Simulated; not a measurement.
# COFe3, PBE: a self-consistent calculation at fixed positions

Program: an electronic-structure code (development build), plane waves with its own PAW datasets. The cell is a stack of two films. It was generated, and needn't be a real material.

## Input

Lengths are in Å, energies in eV and positions fractional. Keys for the starting density, mixing and convergence are left out.

```yaml
crystal:
  lattice:
    - [2.547239, 0.03123, -0.042515]
    - [0.38809, -2.326817, -0.039327]
    - [-0.136437, 0.106803, 8.286307]
  atoms:
    - { symbol: C, position: [0.714327, 0.385533, 0.116014], spin: 0.0 }
    - { symbol: O, position: [0.268537, 0.816075, 0.120271], spin: 0.0 }
    - { symbol: Fe, position: [0.617457, 0.439086, 0.376924], spin: 4.0 }
    - { symbol: Fe, position: [0.073515, 0.858, 0.602772], spin: 4.0 }
    - { symbol: Fe, position: [0.607409, 0.438443, 0.832099], spin: 4.0 }
kpoints:
  mp_grid: { grid: [7, 8, 2], shift: [0.5, 0.5, 0.5] }
magnetization:
  spin_polarized: true
scf:
  occupations: { method: fermi_dirac, width: 0.0454 }
hamiltonian:
  pseudopotentials: { kind: paw }
  xc: pbe
basis:
  ecutwfc: 420
```

## Result

- Free energy: -14251.9892 eV per cell, -2850.3978 eV per atom (its zero depends on the PAW datasets)
- Energy extrapolated to zero smearing: -14251.9768 eV per cell
- Valence electrons: 58
- k-points at the start of the run: 56
- Spin: collinear
- Total spin moment of the cell: about 7.1 μB

Electrons near each atom are the smooth valence density's integral over a sphere (radii in Å: C 1.06, O 0.95, Fe 1.40). The spheres may overlap, only waves up to 11 Å⁻¹ are summed, and the values aren't ionic charges. The spin moments are the program's own, from other spheres that don't overlap.

| Atom | Electrons | Spin moment, μB |
|---|---|---|
| C 1 | 4.04 | -0.07 |
| O 2 | 5.81 | 0.01 |
| Fe 3 | 15.96 | 2.26 |
| Fe 4 | 16.12 | 2.38 |
| Fe 5 | 15.81 | 2.47 |

Long-wave Fourier components of the smooth valence density, as its integral over the cell times exp(-iG·r), in electrons:

| h k l | d, Å | Re | Im |
|---|---|---|---|
| 0 0 1 | 8.280 | -8.64 | 5.40 |
| 0 0 2 | 4.140 | -2.18 | 3.97 |
| 0 0 3 | 2.760 | -3.35 | -2.92 |
| 1 0 0 | 2.517 | -7.06 | 6.68 |
| 1 0 -1 | 2.427 | -6.69 | -3.85 |
| 1 0 1 | 2.389 | -5.58 | 4.48 |
| 0 1 0 | 2.331 | -11.5 | 2.38 |
| 0 1 -1 | 2.260 | -0.22 | -5.37 |
| 0 1 1 | 2.228 | -4.72 | -1.71 |
| 1 0 -2 | 2.178 | 22.5 | 16.0 |
| 1 0 2 | 2.124 | -10.9 | -23.3 |
| 0 0 4 | 2.070 | -24.2 | -12.4 |
| 0 1 -2 | 2.055 | -9.04 | 23.8 |
| 0 1 2 | 2.008 | 19.3 | -16.5 |

This state isn't known to be the ground state.
